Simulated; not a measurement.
# Yb4Hg4O24Sr8, a composed functional: a self-consistent calculation at fixed positions

Program: an electronic-structure code (development build), plane waves with its own PAW datasets. The cell is a slab in vacuum. It was generated, and needn't be a real material.

## Input

Lengths are in Å, energies in eV and positions fractional. Keys for the starting density, mixing and convergence are left out.

```yaml
crystal:
  lattice:
    - [5.891191, 0.0, 0.0]
    - [-0.00134, 8.300975, 0.0]
    - [0.0, 0.0, 27.53354152]
  atoms:
    - { symbol: Yb, position: [0.381259, 0.881662, 0.36718064] }
    - { symbol: Yb, position: [0.89305, 0.386368, 0.4755165] }
    - { symbol: Yb, position: [0.391658, 0.875655, 0.58191332] }
    - { symbol: Yb, position: [0.879228, 0.374231, 0.68807433] }
    - { symbol: Hg, position: [0.382269, 0.387592, 0.36552838] }
    - { symbol: Hg, position: [0.885635, 0.873628, 0.47436375] }
    - { symbol: Hg, position: [0.38473, 0.376073, 0.58000056] }
    - { symbol: Hg, position: [0.901521, 0.878497, 0.68821135] }
    - { symbol: O, position: [0.619481, 0.388552, 0.31822878] }
    - { symbol: O, position: [0.123137, 0.891373, 0.42561106] }
    - { symbol: O, position: [0.627244, 0.383079, 0.53122715] }
    - { symbol: O, position: [0.117894, 0.881882, 0.6388524] }
    - { symbol: O, position: [0.390942, 0.618364, 0.36704202] }
    - { symbol: O, position: [0.892601, 0.112327, 0.47532372] }
    - { symbol: O, position: [0.3899, 0.614365, 0.58119952] }
    - { symbol: O, position: [0.891284, 0.106918, 0.68820737] }
    - { symbol: O, position: [0.645344, 0.885568, 0.30952457] }
    - { symbol: O, position: [0.157364, 0.382791, 0.41764534] }
    - { symbol: O, position: [0.661998, 0.880721, 0.52532635] }
    - { symbol: O, position: [0.164113, 0.375121, 0.63211114] }
    - { symbol: O, position: [0.383955, 0.156118, 0.36766739] }
    - { symbol: O, position: [0.895112, 0.641583, 0.47639043] }
    - { symbol: O, position: [0.387823, 0.145058, 0.58118438] }
    - { symbol: O, position: [0.891132, 0.636111, 0.68661327] }
    - { symbol: O, position: [0.120111, 0.883188, 0.30871437] }
    - { symbol: O, position: [0.6197, 0.391006, 0.41740395] }
    - { symbol: O, position: [0.122571, 0.880324, 0.52557332] }
    - { symbol: O, position: [0.627138, 0.378069, 0.63385421] }
    - { symbol: O, position: [0.146434, 0.381586, 0.31728157] }
    - { symbol: O, position: [0.6541, 0.874578, 0.42596477] }
    - { symbol: O, position: [0.150087, 0.374332, 0.53251534] }
    - { symbol: O, position: [0.649754, 0.872231, 0.63780003] }
    - { symbol: Sr, position: [0.8906, 0.630852, 0.36843616] }
    - { symbol: Sr, position: [0.395933, 0.136307, 0.47448165] }
    - { symbol: Sr, position: [0.889452, 0.627484, 0.58176514] }
    - { symbol: Sr, position: [0.394952, 0.121812, 0.68840255] }
    - { symbol: Sr, position: [0.889665, 0.130171, 0.36920493] }
    - { symbol: Sr, position: [0.390324, 0.635102, 0.47381167] }
    - { symbol: Sr, position: [0.892543, 0.124691, 0.57999419] }
    - { symbol: Sr, position: [0.382227, 0.628554, 0.69128563] }
kpoints:
  mp_grid: { grid: [3, 2, 1], shift: [0.0, 0.0, 0.0] }
magnetization:
  spin_polarized: false
scf:
  occupations: { method: fermi_dirac, width: 0.0845 }
  lower_state_search: "off"
hamiltonian:
  pseudopotentials: { kind: paw }
  xc: { exchange: { slater: 0.87, rpw86: 0.13 }, correlation: pbesol }
efield:
  axis: 3
  dipole_correction: true
basis:
  ecutwfc: 420
```

## Result

- Free energy: -148890.5017 eV per cell, -3722.2625 eV per atom (its zero depends on the PAW datasets)
- Energy extrapolated to zero smearing: -148890.0095 eV per cell
- Valence electrons: 400
- k-points at the start of the run: 4
- Spin: not polarised

Electrons near each atom are the smooth valence density's integral over a sphere (radii in Å: Yb 1.40, Hg 1.40, O 0.95, Sr 1.40). The spheres may overlap, only waves up to 11 Å⁻¹ are summed, and the values aren't ionic charges.

| Atom | Electrons |
|---|---|
| Yb 1 | 22.24 |
| Yb 2 | 22.36 |
| Yb 3 | 22.36 |
| Yb 4 | 22.32 |
| Hg 5 | 19.83 |
| Hg 6 | 19.84 |
| Hg 7 | 19.77 |
| Hg 8 | 19.50 |
| O 9 | 5.42 |
| O 10 | 5.61 |
| O 11 | 5.61 |
| O 12 | 5.68 |
| O 13 | 5.61 |
| O 14 | 5.58 |
| O 15 | 5.61 |
| O 16 | 5.63 |
| O 17 | 5.27 |
| O 18 | 5.61 |
| O 19 | 5.63 |
| O 20 | 5.60 |
| O 21 | 5.58 |
| O 22 | 5.66 |
| O 23 | 5.63 |
| O 24 | 5.58 |
| O 25 | 5.28 |
| O 26 | 5.58 |
| O 27 | 5.59 |
| O 28 | 5.58 |
| O 29 | 5.42 |
| O 30 | 5.63 |
| O 31 | 5.65 |
| O 32 | 5.60 |
| Sr 33 | 7.92 |
| Sr 34 | 7.94 |
| Sr 35 | 7.94 |
| Sr 36 | 7.93 |
| Sr 37 | 7.92 |
| Sr 38 | 7.95 |
| Sr 39 | 7.95 |
| Sr 40 | 7.92 |

Long-wave Fourier components of the smooth valence density, as its integral over the cell times exp(-iG·r), in electrons:

| h k l | d, Å | Re | Im |
|---|---|---|---|
| 0 0 1 | 27.534 | -289 | 27.7 |
| 0 0 2 | 13.767 | 64.4 | -13.6 |
| 0 0 3 | 9.178 | 74.9 | -21.2 |
| 0 1 0 | 8.301 | -1.16 | 1.81 |
| 0 1 1 | 7.948 | 3.61 | -1.92 |
| 0 1 -1 | 7.948 | -1.03 | -1.00 |
| 0 1 2 | 7.109 | -2.86 | -0.18 |
| 0 1 -2 | 7.109 | 0.27 | 1.86 |
| 0 0 4 | 6.883 | -54.8 | 23.5 |
| 0 1 3 | 6.156 | -0.01 | 2.50 |
| 0 1 -3 | 6.156 | 1.95 | -3.08 |
| 1 0 0 | 5.891 | 2.13 | -1.60 |
| 1 0 1 | 5.761 | -20.9 | 31.5 |
| 1 0 -1 | 5.761 | 26.9 | -22.0 |

This state isn't known to be the ground state.
